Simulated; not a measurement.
# TlPb3, a composed functional: a self-consistent calculation at fixed positions

Program: an electronic-structure code (development build), plane waves with its own PAW datasets. The cell is a known structure type with other elements put in, then strained and with its atoms displaced. It was generated, and needn't be a real material.

## Input

Lengths are in Å, energies in eV and positions fractional. Keys for the starting density, mixing and convergence are left out.

```yaml
crystal:
  lattice:
    - [4.938359, 0.009535, 0.036262]
    - [0.009535, 4.919302, 0.023504]
    - [0.036262, 0.023504, 4.916168]
  atoms:
    - { symbol: Tl, position: [0.051769, 0.981671, 0.977862] }
    - { symbol: Pb, position: [0.048743, 0.484102, 0.503189] }
    - { symbol: Pb, position: [0.427196, 0.985566, 0.541027] }
    - { symbol: Pb, position: [0.487457, 0.553319, 0.972102] }
kpoints:
  mp_grid: { grid: [4, 4, 4], shift: [0.0, 0.0, 0.0] }
magnetization:
  spin_polarized: false
scf:
  occupations: { method: fermi_dirac }
  lower_state_search: "off"
hamiltonian:
  pseudopotentials: { kind: paw }
  xc: { exchange: { slater: 0.32, rpw86: 0.68 }, correlation: pbe }
basis:
  ecutwfc: 420
```

## Result

- Free energy: -46879.2298 eV per cell, -11719.8075 eV per atom (its zero depends on the PAW datasets)
- Energy extrapolated to zero smearing: -46879.2040 eV per cell
- Valence electrons: 55
- k-points at the start of the run: 36
- Spin: not polarised

Electrons near each atom are the smooth valence density's integral over a sphere (radii in Å: Tl 1.40, Pb 1.40). The spheres may overlap, only waves up to 11 Å⁻¹ are summed, and the values aren't ionic charges.

| Atom | Electrons |
|---|---|
| Tl 1 | 11.35 |
| Pb 2 | 12.01 |
| Pb 3 | 12.09 |
| Pb 4 | 12.02 |

Long-wave Fourier components of the smooth valence density, as its integral over the cell times exp(-iG·r), in electrons:

| h k l | d, Å | Re | Im |
|---|---|---|---|
| 1 0 0 | 4.938 | -0.63 | -12.0 |
| 0 1 0 | 4.919 | -0.19 | 4.57 |
| 0 0 1 | 4.916 | -0.65 | 6.19 |
| 1 0 1 | 3.510 | -0.17 | 0.83 |
| 0 1 1 | 3.494 | -0.68 | 5.47 |
| 1 1 0 | 3.491 | 0.37 | -6.54 |
| 1 -1 0 | 3.478 | -0.83 | 0.38 |
| 0 1 -1 | 3.461 | 0.92 | 2.08 |
| 1 0 -1 | 3.458 | -3.13 | 5.28 |
| 1 1 1 | 2.870 | 27.4 | -0.60 |
| 1 -1 1 | 2.844 | 25.4 | -0.15 |
| 1 -1 -1 | 2.835 | 24.4 | -0.42 |
| 1 1 -1 | 2.824 | 24.0 | -1.36 |
| 2 0 0 | 2.469 | 18.5 | -1.05 |

This state isn't known to be the ground state.
